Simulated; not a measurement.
# CaY2NiO5, a composed functional +U: a self-consistent calculation at fixed positions

Program: an electronic-structure code (development build), plane waves with its own PAW datasets. The cell is a known structure type with other elements put in, at an estimated volume. It was generated, and needn't be a real material.

## Input

Lengths are in Å, energies in eV and positions fractional. Keys for the starting density, mixing and convergence are left out.

```yaml
crystal:
  lattice:
    - [0.0, 5.576561, 0.0]
    - [3.640591, 0.0, 0.0]
    - [1.820296, 2.788281, -5.480247]
  atoms:
    - { symbol: Ca, position: [0.5, 0.0, 0.0] }
    - { symbol: "Y", position: [0.2027, 0.2027, 0.5946] }
    - { symbol: "Y", position: [0.7973, 0.7973, 0.4054] }
    - { symbol: Ni, position: [0.0, 0.5, 0.0] }
    - { symbol: O, position: [0.3895, 0.6487, 0.7026] }
    - { symbol: O, position: [0.9079, 0.6487, 0.7026] }
    - { symbol: O, position: [0.6105, 0.3513, 0.2974] }
    - { symbol: O, position: [0.0921, 0.3513, 0.2974] }
    - { symbol: O, position: [0.0, 0.0, 0.0] }
kpoints:
  mp_grid: { grid: [4, 5, 4], shift: [0.0, 0.5, 0.5] }
magnetization:
  spin_polarized: false
scf:
  occupations: { method: fermi_dirac }
  lower_state_search: "off"
hamiltonian:
  pseudopotentials: { kind: paw }
  xc: { exchange: { rpbe: 0.15, slater: 0.85 }, correlation: pbe }
  hubbard:
    projectors: all-electron-ortho-atomic
    sites: [{ species: Ni, l: d, u: 6.34, j: 0.6 }]
basis:
  ecutwfc: 420
```

## Result

- Free energy: -17731.9773 eV per cell, -1970.2197 eV per atom (its zero depends on the PAW datasets)
- Energy extrapolated to zero smearing: -17731.9145 eV per cell
- Valence electrons: 80
- k-points at the start of the run: 26
- Spin: not polarised

Electrons near each atom are the smooth valence density's integral over a sphere (radii in Å: Ca 1.40, Y 1.40, Ni 1.38, O 0.95). The spheres may overlap, only waves up to 11 Å⁻¹ are summed, and the values aren't ionic charges.

| Atom | Electrons |
|---|---|
| Ca 1 | 8.29 |
| Y 2 | 9.29 |
| Y 3 | 9.29 |
| Ni 4 | 18.61 |
| O 5 | 5.63 |
| O 6 | 5.63 |
| O 7 | 5.63 |
| O 8 | 5.63 |
| O 9 | 5.79 |

Eigenvalues of the Hubbard occupation matrices (for one spin):

- Ni 4 3d: 0.47 0.88 0.97 0.98 0.99

Long-wave Fourier components of the smooth valence density, as its integral over the cell times exp(-iG·r), in electrons:

| h k l | d, Å | Re | Im |
|---|---|---|---|
| 0 0 1 | 5.480 | 9.29 | 0.00 |
| 1 0 0 | 4.970 | 19.3 | 0.00 |
| 1 0 1 | 4.970 | 19.3 | 0.00 |
| 0 1 0 | 3.455 | -11.4 | 0.00 |
| 0 1 1 | 3.455 | -11.4 | 0.00 |
| 1 0 2 | 3.056 | 3.09 | 0.00 |
| 1 0 -1 | 3.056 | 3.09 | 0.00 |
| 1 1 1 | 3.049 | -4.89 | 0.00 |
| 1 -1 0 | 3.049 | -4.89 | 0.00 |
| 2 0 1 | 2.788 | 15.2 | 0.00 |
| 0 0 2 | 2.740 | 11.9 | 0.00 |
| 1 1 0 | 2.664 | -21.1 | 0.00 |
| 1 1 2 | 2.664 | -21.1 | 0.00 |
| 1 -1 1 | 2.664 | -21.1 | 0.00 |

This state isn't known to be the ground state.
